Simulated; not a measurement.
# Cl4Cr4Zr4, a composed functional: a self-consistent calculation at fixed positions

Program: an electronic-structure code (development build), plane waves with its own PAW datasets. The cell is a known structure type with other elements put in, then strained and with its atoms displaced. It was generated, and needn't be a real material.

## Input

Lengths are in Å, energies in eV and positions fractional. Keys for the starting density, mixing and convergence are left out.

```yaml
crystal:
  lattice:
    - [6.821316, 0.038118, 0.001171]
    - [0.020427, 3.665366, -0.001769]
    - [0.001402, -0.003954, 8.146873]
  atoms:
    - { symbol: Cl, position: [0.796323, 0.220337, 0.625203] }
    - { symbol: Cl, position: [0.718423, 0.779832, 0.094215] }
    - { symbol: Cl, position: [0.282082, 0.257693, 0.882435] }
    - { symbol: Cl, position: [0.190002, 0.745955, 0.372026] }
    - { symbol: Cr, position: [0.117222, 0.230466, 0.555478] }
    - { symbol: Cr, position: [0.381548, 0.776287, 0.037771] }
    - { symbol: Cr, position: [0.596674, 0.306129, 0.959678] }
    - { symbol: Cr, position: [0.914694, 0.757589, 0.432118] }
    - { symbol: Zr, position: [0.02801, 0.299755, 0.159447] }
    - { symbol: Zr, position: [0.474718, 0.717863, 0.68453] }
    - { symbol: Zr, position: [0.538627, 0.224844, 0.317254] }
    - { symbol: Zr, position: [0.974026, 0.691819, 0.832215] }
kpoints:
  mp_grid: { grid: [3, 5, 3], shift: [0.5, 0.5, 0.0] }
magnetization:
  spin_polarized: false
scf:
  occupations: { method: fermi_dirac }
  lower_state_search: "off"
hamiltonian:
  pseudopotentials: { kind: paw }
  xc: { exchange: slater, correlation: pbe }
basis:
  ecutwfc: 420
```

## Result

- Free energy: -33426.1360 eV per cell, -2785.5113 eV per atom (its zero depends on the PAW datasets)
- Energy extrapolated to zero smearing: -33425.9072 eV per cell
- Valence electrons: 132
- k-points at the start of the run: 23
- Spin: not polarised

Electrons near each atom are the smooth valence density's integral over a sphere (radii in Å: Cl 1.28, Cr 1.40, Zr 1.40). The spheres may overlap, only waves up to 11 Å⁻¹ are summed, and the values aren't ionic charges.

| Atom | Electrons |
|---|---|
| Cl 1 | 6.34 |
| Cl 2 | 6.47 |
| Cl 3 | 6.51 |
| Cl 4 | 6.66 |
| Cr 5 | 13.62 |
| Cr 6 | 13.80 |
| Cr 7 | 13.96 |
| Cr 8 | 14.03 |
| Zr 9 | 10.02 |
| Zr 10 | 9.94 |
| Zr 11 | 9.87 |
| Zr 12 | 10.02 |

Long-wave Fourier components of the smooth valence density, as its integral over the cell times exp(-iG·r), in electrons:

| h k l | d, Å | Re | Im |
|---|---|---|---|
| 0 0 1 | 8.147 | 4.65 | 0.23 |
| 1 0 0 | 6.821 | 2.28 | -2.56 |
| 1 0 1 | 5.231 | -22.1 | -1.45 |
| 1 0 -1 | 5.229 | -25.3 | 2.67 |
| 0 0 2 | 4.073 | 19.5 | 1.66 |
| 0 1 0 | 3.665 | -4.08 | 0.45 |
| 1 0 2 | 3.498 | -3.70 | -1.03 |
| 1 0 -2 | 3.497 | 3.34 | -3.23 |
| 2 0 0 | 3.410 | 22.3 | -2.32 |
| 0 1 -1 | 3.344 | -5.34 | 4.30 |
| 0 1 1 | 3.341 | -5.76 | -2.76 |
| 1 1 0 | 3.244 | -0.40 | 0.23 |
| 1 -1 0 | 3.214 | -1.49 | -3.51 |
| 2 0 1 | 3.146 | -2.26 | 1.41 |

This state isn't known to be the ground state.
